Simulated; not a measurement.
# Sb2ZrH2O6, a composed functional: a self-consistent calculation at fixed positions

Program: an electronic-structure code (development build), plane waves with its own PAW datasets. The cell is a known structure type with other elements put in, then strained and with its atoms displaced. It was generated, and needn't be a real material.

## Input

Lengths are in Å, energies in eV and positions fractional. Keys for the starting density, mixing and convergence are left out.

```yaml
crystal:
  lattice:
    - [5.841654, -0.000164, 0.01442]
    - [-2.920969, 5.035765, 0.021227]
    - [0.014848, 0.033812, 5.943598]
  atoms:
    - { symbol: Sb, position: [0.338456, 0.661053, 0.292594] }
    - { symbol: Sb, position: [0.663097, 0.323451, 0.700773] }
    - { symbol: Zr, position: [0.995371, 0.993259, 0.005743] }
    - { symbol: H, position: [0.332033, 0.652403, 0.547201] }
    - { symbol: H, position: [0.654803, 0.314334, 0.444615] }
    - { symbol: O, position: [0.181996, 0.820765, 0.202936] }
    - { symbol: O, position: [0.192671, 0.364129, 0.216049] }
    - { symbol: O, position: [0.63483, 0.811095, 0.201335] }
    - { symbol: O, position: [0.8331, 0.174079, 0.788158] }
    - { symbol: O, position: [0.835869, 0.654294, 0.78508] }
    - { symbol: O, position: [0.364815, 0.167771, 0.784734] }
kpoints:
  mp_grid: { grid: [4, 4, 3], shift: [0.5, 0.0, 0.0] }
magnetization:
  spin_polarized: false
scf:
  occupations: { method: fermi_dirac }
  lower_state_search: "off"
hamiltonian:
  pseudopotentials: { kind: paw }
  xc:
    exchange: { pbe: { weight: 1.0, kappa: 0.829, mu: 0.1236 } }
    correlation: lyp
basis:
  ecutwfc: 420
```

## Result

- Free energy: -20292.6690 eV per cell, -1844.7881 eV per atom (its zero depends on the PAW datasets)
- Energy extrapolated to zero smearing: -20292.6690 eV per cell
- Valence electrons: 80
- k-points at the start of the run: 24
- Spin: not polarised

Electrons near each atom are the smooth valence density's integral over a sphere (radii in Å: Sb 1.40, Zr 1.40, H 0.66, O 0.95). The spheres may overlap, only waves up to 11 Å⁻¹ are summed, and the values aren't ionic charges.

| Atom | Electrons |
|---|---|
| Sb 1 | 16.62 |
| Sb 2 | 15.85 |
| Zr 3 | 9.82 |
| H 4 | 0.78 |
| H 5 | 0.77 |
| O 6 | 5.92 |
| O 7 | 6.08 |
| O 8 | 6.07 |
| O 9 | 5.90 |
| O 10 | 5.84 |
| O 11 | 6.04 |

Long-wave Fourier components of the smooth valence density, as its integral over the cell times exp(-iG·r), in electrons:

| h k l | d, Å | Re | Im |
|---|---|---|---|
| 0 0 1 | 5.943 | 8.95 | -0.30 |
| 1 -1 0 | 5.053 | -0.91 | 0.52 |
| 1 0 0 | 5.053 | -1.94 | -0.46 |
| 0 1 0 | 5.035 | -0.62 | 0.54 |
| 1 0 1 | 3.869 | -15.3 | 0.98 |
| 0 1 1 | 3.864 | 38.5 | 3.64 |
| 1 -1 -1 | 3.853 | -15.7 | 1.66 |
| 1 -1 1 | 3.847 | 38.2 | -1.27 |
| 1 0 -1 | 3.831 | 38.2 | -1.23 |
| 0 1 -1 | 3.821 | -14.8 | -0.20 |
| 0 0 2 | 2.972 | -31.5 | -2.04 |
| 2 -1 0 | 2.921 | 15.6 | -0.48 |
| 1 -2 0 | 2.911 | 15.2 | -2.99 |
| 1 1 0 | 2.910 | 15.6 | 1.79 |

This state isn't known to be the ground state.
